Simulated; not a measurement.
# Cr3Ce, r2SCAN: a self-consistent calculation at fixed positions

Program: an electronic-structure code (development build), plane waves with its own PAW datasets. The cell is a known structure type with other elements put in, at an estimated volume. It was generated, and needn't be a real material.

## Input

Lengths are in Å, energies in eV and positions fractional. Keys for the starting density, mixing and convergence are left out.

```yaml
crystal:
  lattice:
    - [0.0, 3.52066765, 3.52066765]
    - [3.52066765, 0.0, 3.52066765]
    - [3.52066765, 3.52066765, 0.0]
  atoms:
    - { symbol: Cr, position: [0.25, 0.25, 0.25] }
    - { symbol: Cr, position: [0.75, 0.75, 0.75] }
    - { symbol: Cr, position: [0.5, 0.5, 0.5] }
    - { symbol: Ce, position: [0.0, 0.0, 0.0] }
kpoints:
  mp_grid: { grid: [5, 5, 5], shift: [0.0, 0.0, 0.0] }
magnetization:
  spin_polarized: false
scf:
  occupations: { method: gaussian, width: 0.0438 }
  lower_state_search: standard
hamiltonian:
  pseudopotentials: { kind: paw }
  xc: r2scan
basis:
  ecutwfc: 500
```

## Result

- Free energy: -16730.9291 eV per cell, -4182.7323 eV per atom (its zero depends on the PAW datasets)
- Energy extrapolated to zero smearing: -16730.9241 eV per cell
- Valence electrons: 54
- k-points at the start of the run: 10
- Spin: not polarised

Electrons near each atom are the smooth valence density's integral over a sphere (radii in Å: Cr 1.40, Ce 1.40). The spheres may overlap, only waves up to 11 Å⁻¹ are summed, and the values aren't ionic charges.

| Atom | Electrons |
|---|---|
| Cr 1 | 12.93 |
| Cr 2 | 12.93 |
| Cr 3 | 12.81 |
| Ce 4 | 9.35 |

Long-wave Fourier components of the smooth valence density, as its integral over the cell times exp(-iG·r), in electrons:

| h k l | d, Å | Re | Im |
|---|---|---|---|
| 1 1 1 | 4.065 | -4.22 | 0.00 |
| 0 0 1 | 4.065 | -4.22 | 0.00 |
| 0 1 0 | 4.065 | -4.22 | 0.00 |
| 1 0 0 | 4.065 | -4.22 | 0.00 |
| 0 1 1 | 3.521 | -4.55 | 0.00 |
| 1 0 1 | 3.521 | -4.55 | 0.00 |
| 1 1 0 | 3.521 | -4.55 | 0.00 |
| 1 1 2 | 2.490 | 27.2 | 0.00 |
| 1 -1 0 | 2.490 | 27.2 | 0.00 |
| 0 1 -1 | 2.490 | 27.2 | 0.00 |
| 1 0 -1 | 2.490 | 27.2 | 0.00 |
| 1 2 1 | 2.490 | 27.2 | 0.00 |
| 2 1 1 | 2.490 | 27.2 | 0.00 |
| 0 1 2 | 2.123 | -5.02 | 0.00 |

This state isn't known to be the ground state.
